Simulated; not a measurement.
# SeI2, r2SCAN: a self-consistent calculation at fixed positions

Program: an electronic-structure code (development build), plane waves with its own PAW datasets. The cell is a slab in vacuum. It was generated, and needn't be a real material.

## Input

Lengths are in Å, energies in eV and positions fractional. Keys for the starting density, mixing and convergence are left out.

```yaml
crystal:
  lattice:
    - [4.351132, 0.0, 0.0]
    - [-0.190954, 7.14861, 0.0]
    - [0.0, 0.0, 12.262147]
  atoms:
    - { symbol: Se, position: [0.256355, 0.020091, 0.152347] }
    - { symbol: I, position: [0.697497, 0.732752, 0.049593] }
    - { symbol: I, position: [0.744379, 0.266961, 0.245693] }
kpoints:
  mp_grid: { grid: [4, 3, 1], shift: [0.5, 0.5, 0.0] }
magnetization:
  spin_polarized: false
scf:
  occupations: { method: fermi_dirac, width: 0.0198 }
  lower_state_search: "off"
hamiltonian:
  pseudopotentials: { kind: paw }
  xc: r2scan
basis:
  ecutwfc: 500
```

## Result

- Free energy: -20532.8583 eV per cell, -6844.2861 eV per atom (its zero depends on the PAW datasets)
- Energy extrapolated to zero smearing: -20532.8583 eV per cell
- Valence electrons: 50
- k-points at the start of the run: 6
- Spin: not polarised

Electrons near each atom are the smooth valence density's integral over a sphere (radii in Å: Se 1.40, I 1.40). The spheres may overlap, only waves up to 11 Å⁻¹ are summed, and the values aren't ionic charges.

| Atom | Electrons |
|---|---|
| Se 1 | 14.49 |
| I 2 | 14.92 |
| I 3 | 14.92 |

Long-wave Fourier components of the smooth valence density, as its integral over the cell times exp(-iG·r), in electrons:

| h k l | d, Å | Re | Im |
|---|---|---|---|
| 0 0 1 | 12.262 | 25.0 | -34.0 |
| 0 1 0 | 7.149 | 11.4 | -1.79 |
| 0 1 1 | 6.176 | -4.93 | 2.90 |
| 0 1 -1 | 6.176 | 18.1 | 22.0 |
| 0 0 2 | 6.131 | -7.50 | -22.8 |
| 0 1 2 | 4.654 | 1.25 | 13.1 |
| 0 1 -2 | 4.654 | -9.57 | 35.6 |
| 1 0 0 | 4.350 | -5.20 | 12.2 |
| 1 0 1 | 4.099 | 1.61 | 6.43 |
| 1 0 -1 | 4.099 | -9.97 | 2.21 |
| 0 0 3 | 4.087 | -5.75 | -0.99 |
| 1 -1 0 | 3.761 | 0.94 | -11.2 |
| 1 1 0 | 3.672 | -0.87 | -17.7 |
| 1 -1 1 | 3.595 | 0.47 | 2.68 |

This state isn't known to be the ground state.
